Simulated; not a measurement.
# Li2SnAg, r2SCAN: a self-consistent calculation at fixed positions

Program: an electronic-structure code (development build), plane waves with its own PAW datasets. The cell matches entry 1509449 of the Crystallography Open Database, at 0.979 times its volume per atom.

## Input

Lengths are in Å, energies in eV and positions fractional. Keys for the starting density, mixing and convergence are left out.

```yaml
crystal:
  lattice:
    - [0.0, 3.258779, 3.258779]
    - [3.258779, 0.0, 3.258779]
    - [3.258779, 3.258779, 0.0]
  atoms:
    - { symbol: Li, position: [0.25, 0.25, 0.25] }
    - { symbol: Li, position: [0.75, 0.75, 0.75] }
    - { symbol: Sn, position: [0.5, 0.5, 0.5] }
    - { symbol: Ag, position: [0.0, 0.0, 0.0] }
kpoints:
  mp_grid: { grid: [5, 5, 5], shift: [0.0, 0.0, 0.0] }
magnetization:
  spin_polarized: false
scf:
  occupations: { method: fermi_dirac }
  lower_state_search: "off"
hamiltonian:
  pseudopotentials: { kind: paw }
  xc: r2scan
basis:
  ecutwfc: 500
```

## Result

- Free energy: -14054.0372 eV per cell, -3513.5093 eV per atom (its zero depends on the PAW datasets)
- Energy extrapolated to zero smearing: -14054.0160 eV per cell
- Valence electrons: 39
- k-points at the start of the run: 10
- Spin: not polarised

Electrons near each atom are the smooth valence density's integral over a sphere (radii in Å: Li 1.40, Sn 1.40, Ag 1.40). The spheres may overlap, only waves up to 11 Å⁻¹ are summed, and the values aren't ionic charges.

| Atom | Electrons |
|---|---|
| Li 1 | 2.82 |
| Li 2 | 2.82 |
| Sn 3 | 12.25 |
| Ag 4 | 18.02 |

Long-wave Fourier components of the smooth valence density, as the integral over the cell of the density times exp(-iG·r), in electrons:

| h k l | d, Å | Re | Im |
|---|---|---|---|
| 0 0 1 | 3.763 | 4.83 | 0.00 |
| 0 1 0 | 3.763 | 4.83 | 0.00 |
| 1 0 0 | 3.763 | 4.83 | 0.00 |
| 1 1 1 | 3.763 | 4.83 | 0.00 |
| 0 1 1 | 3.259 | 18.2 | 0.00 |
| 1 0 1 | 3.259 | 18.2 | 0.00 |
| 1 1 0 | 3.259 | 18.2 | 0.00 |
| 0 1 -1 | 2.304 | 19.3 | 0.00 |
| 1 0 -1 | 2.304 | 19.3 | 0.00 |
| 1 1 2 | 2.304 | 19.3 | 0.00 |
| 1 2 1 | 2.304 | 19.3 | 0.00 |
| 1 -1 0 | 2.304 | 19.3 | 0.00 |
| 2 1 1 | 2.304 | 19.3 | 0.00 |
| 0 1 2 | 1.965 | 3.09 | 0.00 |

This state isn't known to be the ground state.
